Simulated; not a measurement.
# Ni2C2O6, r2SCAN: a self-consistent calculation at fixed positions

Program: an electronic-structure code (development build), plane waves with its own PAW datasets. The cell is strained, with displaced atoms. It was generated, and needn't be a real material.

## Input

Lengths are in Å, energies in eV and positions fractional. Keys for the starting density, mixing and convergence are left out.

```yaml
crystal:
  lattice:
    - [2.327805, 3.978702, -0.027446]
    - [-2.363644, 3.999394, -0.020184]
    - [-2.35945, 1.310671, 4.890396]
  atoms:
    - { symbol: Ni, position: [0.949163, 0.041566, 0.994858] }
    - { symbol: Ni, position: [0.554838, 0.945264, 0.536661] }
    - { symbol: C, position: [0.249693, 0.528409, 0.730263] }
    - { symbol: C, position: [0.71785, 0.517138, 0.243983] }
    - { symbol: O, position: [0.530152, 0.177272, 0.758669] }
    - { symbol: O, position: [0.27486, 0.778114, 0.757761] }
    - { symbol: O, position: [0.985611, 0.540681, 0.72107] }
    - { symbol: O, position: [0.454555, 0.793366, 0.249337] }
    - { symbol: O, position: [0.737582, 0.220685, 0.217441] }
    - { symbol: O, position: [0.082972, 0.470528, 0.288889] }
kpoints:
  mp_grid: { grid: [5, 5, 4], shift: [0.5, 0.5, 0.0] }
magnetization:
  spin_polarized: false
scf:
  occupations: { method: gaussian, width: 0.0308 }
  lower_state_search: "off"
hamiltonian:
  pseudopotentials: { kind: paw }
  xc: r2scan
basis:
  ecutwfc: 500
```

## Result

- Free energy: -15597.4015 eV per cell, -1559.7402 eV per atom (its zero depends on the PAW datasets)
- Energy extrapolated to zero smearing: -15597.4008 eV per cell
- Valence electrons: 80
- k-points at the start of the run: 51
- Spin: not polarised

Electrons near each atom are the smooth valence density's integral over a sphere (radii in Å: Ni 1.38, C 1.06, O 0.95). The spheres may overlap, only waves up to 11 Å⁻¹ are summed, and the values aren't ionic charges.

| Atom | Electrons |
|---|---|
| Ni 1 | 17.71 |
| Ni 2 | 18.05 |
| C 3 | 5.86 |
| C 4 | 4.79 |
| O 5 | 5.82 |
| O 6 | 5.96 |
| O 7 | 6.20 |
| O 8 | 5.94 |
| O 9 | 5.85 |
| O 10 | 5.61 |

Long-wave Fourier components of the smooth valence density, as the integral over the cell of the density times exp(-iG·r), in electrons:

| h k l | d, Å | Re | Im |
|---|---|---|---|
| 0 0 1 | 4.894 | -0.43 | 4.26 |
| 0 1 1 | 3.910 | -0.42 | -5.19 |
| 1 0 0 | 3.876 | -1.87 | 7.16 |
| 1 1 0 | 3.861 | -0.74 | 2.88 |
| 0 1 0 | 3.558 | 18.6 | 2.43 |
| 1 0 -1 | 3.545 | 16.8 | 3.52 |
| 1 1 1 | 3.487 | 20.9 | -3.83 |
| 0 1 2 | 2.718 | 31.0 | -5.41 |
| 1 1 -1 | 2.717 | 36.4 | 4.16 |
| 1 0 1 | 2.701 | 28.0 | -0.66 |
| 0 0 2 | 2.447 | -1.73 | -5.51 |
| 0 1 -1 | 2.383 | 5.31 | -11.3 |
| 1 0 -2 | 2.383 | -0.74 | 3.70 |
| 1 1 2 | 2.351 | 1.46 | 4.08 |

This state isn't known to be the ground state. Spin polarisation was switched off, and a magnetic state may lie much lower.
